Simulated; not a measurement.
# N2Nb2, r2SCAN: a self-consistent calculation at fixed positions

Program: an electronic-structure code (development build), plane waves with its own PAW datasets. The cell is strained, with displaced atoms. It was generated, and needn't be a real material.

## Input

Lengths are in Å, energies in eV and positions fractional. Keys for the starting density, mixing and convergence are left out.

```yaml
crystal:
  lattice:
    - [2.880877, -0.008119, 0.0225]
    - [-1.44747, 2.539979, -0.02134]
    - [0.041997, -0.021746, 5.518088]
  atoms:
    - { symbol: "N", position: [0.975924, 0.008708, 0.994339] }
    - { symbol: "N", position: [0.0246, 0.011803, 0.48413] }
    - { symbol: Nb, position: [0.334116, 0.688634, 0.23929] }
    - { symbol: Nb, position: [0.680433, 0.327646, 0.759992] }
kpoints:
  mp_grid: { grid: [7, 7, 3], shift: [0.0, 0.5, 0.5] }
magnetization:
  spin_polarized: false
scf:
  occupations: { method: fermi_dirac }
  lower_state_search: "off"
hamiltonian:
  pseudopotentials: { kind: paw }
  xc: r2scan
basis:
  ecutwfc: 500
```

## Result

- Free energy: -9901.6054 eV per cell, -2475.4013 eV per atom (its zero depends on the PAW datasets)
- Energy extrapolated to zero smearing: -9901.5950 eV per cell
- Valence electrons: 36
- k-points at the start of the run: 74
- Spin: not polarised

Electrons near each atom are the smooth valence density's integral over a sphere (radii in Å: N 1.02, Nb 1.40). The spheres may overlap, only waves up to 11 Å⁻¹ are summed, and the values aren't ionic charges.

| Atom | Electrons |
|---|---|
| N 1 | 5.27 |
| N 2 | 5.12 |
| Nb 3 | 12.04 |
| Nb 4 | 11.94 |

Long-wave Fourier components of the smooth valence density, as the integral over the cell of the density times exp(-iG·r), in electrons:

| h k l | d, Å | Re | Im |
|---|---|---|---|
| 0 0 1 | 5.518 | 1.36 | -0.29 |
| 0 0 2 | 2.759 | -6.08 | 0.82 |
| 0 1 0 | 2.536 | 1.19 | -0.13 |
| 1 -1 0 | 2.511 | -0.85 | 0.35 |
| 1 0 0 | 2.499 | 0.68 | 0.22 |
| 0 1 -1 | 2.311 | -8.80 | 0.68 |
| 1 -1 1 | 2.300 | 6.99 | 0.65 |
| 0 1 1 | 2.297 | 8.24 | -0.52 |
| 1 0 1 | 2.284 | -8.52 | 1.02 |
| 1 -1 -1 | 2.271 | -7.62 | 0.89 |
| 1 0 -1 | 2.268 | 7.89 | 0.59 |
| 0 1 -2 | 1.874 | 5.69 | -0.87 |
| 1 -1 2 | 1.873 | 8.26 | 0.78 |
| 1 0 2 | 1.861 | 5.90 | 0.45 |

This state isn't known to be the ground state.
